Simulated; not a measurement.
# V4Cd2As4, PBE: a self-consistent calculation at fixed positions

Program: an electronic-structure code (development build), plane waves with its own PAW datasets. The cell is a known structure type with other elements put in, then strained and with its atoms displaced. It was generated, and needn't be a real material.

## Input

Lengths are in Å, energies in eV and positions fractional. Keys for the starting density, mixing and convergence are left out.

```yaml
crystal:
  lattice:
    - [3.95918, 0.037433, -0.01222]
    - [1.908016, -7.364432, -0.164057]
    - [0.020219, -0.136678, -6.485767]
  atoms:
    - { symbol: V, position: [0.438811, 0.411562, 0.396388] }
    - { symbol: V, position: [0.741921, 0.603027, 0.94828] }
    - { symbol: V, position: [0.456848, 0.047078, 0.772178] }
    - { symbol: V, position: [0.55119, 0.948924, 0.295977] }
    - { symbol: Cd, position: [0.070745, 0.792856, 0.623529] }
    - { symbol: Cd, position: [0.850158, 0.209749, 0.113329] }
    - { symbol: As, position: [0.070538, 0.86015, 0.99709] }
    - { symbol: As, position: [0.959495, 0.133849, 0.525396] }
    - { symbol: As, position: [0.356312, 0.368076, 0.979389] }
    - { symbol: As, position: [0.710622, 0.609653, 0.542313] }
kpoints:
  mp_grid: { grid: [5, 3, 3], shift: [0.5, 0.0, 0.5] }
magnetization:
  spin_polarized: false
scf:
  occupations: { method: fermi_dirac }
  lower_state_search: "off"
hamiltonian:
  pseudopotentials: { kind: paw }
  xc: pbe
basis:
  ecutwfc: 420
```

## Result

- Free energy: -47577.7543 eV per cell, -4757.7754 eV per atom (its zero depends on the PAW datasets)
- Energy extrapolated to zero smearing: -47577.4926 eV per cell
- Valence electrons: 152
- k-points at the start of the run: 23
- Spin: not polarised

Electrons near each atom are the smooth valence density's integral over a sphere (radii in Å: V 1.40, Cd 1.40, As 1.40). The spheres may overlap, only waves up to 11 Å⁻¹ are summed, and the values aren't ionic charges.

| Atom | Electrons |
|---|---|
| V 1 | 11.98 |
| V 2 | 11.92 |
| V 3 | 11.98 |
| V 4 | 11.80 |
| Cd 5 | 19.19 |
| Cd 6 | 19.19 |
| As 7 | 14.19 |
| As 8 | 14.19 |
| As 9 | 14.42 |
| As 10 | 14.42 |

Long-wave Fourier components of the smooth valence density, as its integral over the cell times exp(-iG·r), in electrons:

| h k l | d, Å | Re | Im |
|---|---|---|---|
| 0 1 0 | 7.377 | 10.6 | 0.03 |
| 0 0 1 | 6.481 | 1.39 | 5.64 |
| 0 1 1 | 4.975 | -22.6 | -11.4 |
| 0 1 -1 | 4.769 | 19.0 | -14.0 |
| 1 0 0 | 3.842 | 6.58 | 12.6 |
| 1 1 0 | 3.805 | 18.6 | 5.40 |
| 0 2 0 | 3.689 | -6.18 | 0.26 |
| 1 0 -1 | 3.311 | -10.2 | -10.9 |
| 1 1 1 | 3.307 | -3.05 | -1.14 |
| 1 0 1 | 3.299 | 10.0 | 5.65 |
| 0 2 1 | 3.266 | 4.45 | 13.2 |
| 1 1 -1 | 3.256 | 1.75 | 12.9 |
| 0 0 2 | 3.241 | 35.6 | -12.7 |
| 0 2 -1 | 3.149 | -16.5 | 15.5 |

This state isn't known to be the ground state.
